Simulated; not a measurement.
# Ir2Rb4, PBE: a self-consistent calculation at fixed positions

Program: an electronic-structure code (development build), plane waves with its own PAW datasets. The cell is a known structure type with other elements put in, then strained and with its atoms displaced. It was generated, and needn't be a real material.

## Input

Lengths are in Å, energies in eV and positions fractional. Keys for the starting density, mixing and convergence are left out.

```yaml
crystal:
  lattice:
    - [6.626545, 0.082749, 0.118041]
    - [0.082749, 6.646077, -0.016037]
    - [0.082761, -0.011244, 4.775344]
  atoms:
    - { symbol: Ir, position: [0.99739, 0.99108, 0.993304] }
    - { symbol: Ir, position: [0.50208, 0.495623, 0.502443] }
    - { symbol: Rb, position: [0.312239, 0.313757, 0.996565] }
    - { symbol: Rb, position: [0.191046, 0.806545, 0.49777] }
    - { symbol: Rb, position: [0.697559, 0.696363, 0.996254] }
    - { symbol: Rb, position: [0.809022, 0.189857, 0.50566] }
kpoints:
  mp_grid: { grid: [3, 3, 4], shift: [0.0, 0.0, 0.5] }
magnetization:
  spin_polarized: false
scf:
  occupations: { method: fermi_dirac }
  lower_state_search: "off"
hamiltonian:
  pseudopotentials: { kind: paw }
  xc: pbe
basis:
  ecutwfc: 420
```

## Result

- Free energy: -36931.9843 eV per cell, -6155.3307 eV per atom (its zero depends on the PAW datasets)
- Energy extrapolated to zero smearing: -36931.8070 eV per cell
- Valence electrons: 70
- k-points at the start of the run: 18
- Spin: not polarised

Electrons near each atom are the smooth valence density's integral over a sphere (radii in Å: Ir 1.40, Rb 1.40). The spheres may overlap, only waves up to 11 Å⁻¹ are summed, and the values aren't ionic charges.

| Atom | Electrons |
|---|---|
| Ir 1 | 15.88 |
| Ir 2 | 15.89 |
| Rb 3 | 7.57 |
| Rb 4 | 7.59 |
| Rb 5 | 7.58 |
| Rb 6 | 7.59 |

Long-wave Fourier components of the smooth valence density, as its integral over the cell times exp(-iG·r), in electrons:

| h k l | d, Å | Re | Im |
|---|---|---|---|
| 0 1 0 | 6.644 | -0.05 | 0.67 |
| 1 0 0 | 6.622 | 0.14 | 0.61 |
| 0 0 1 | 4.773 | 0.01 | 1.21 |
| 1 1 0 | 4.750 | 31.1 | 1.93 |
| 1 -1 0 | 4.633 | 30.8 | -0.98 |
| 1 0 1 | 3.938 | 16.9 | 0.45 |
| 0 1 -1 | 3.886 | 16.8 | 0.83 |
| 0 1 1 | 3.867 | 17.1 | 1.40 |
| 1 0 -1 | 3.809 | 17.1 | -0.13 |
| 1 1 1 | 3.404 | -16.8 | 1.58 |
| 1 -1 1 | 3.373 | 16.4 | 0.73 |
| 1 1 -1 | 3.332 | -16.4 | 0.39 |
| 0 2 0 | 3.322 | 7.90 | 2.11 |
| 2 0 0 | 3.311 | 7.90 | 0.51 |

This state isn't known to be the ground state.
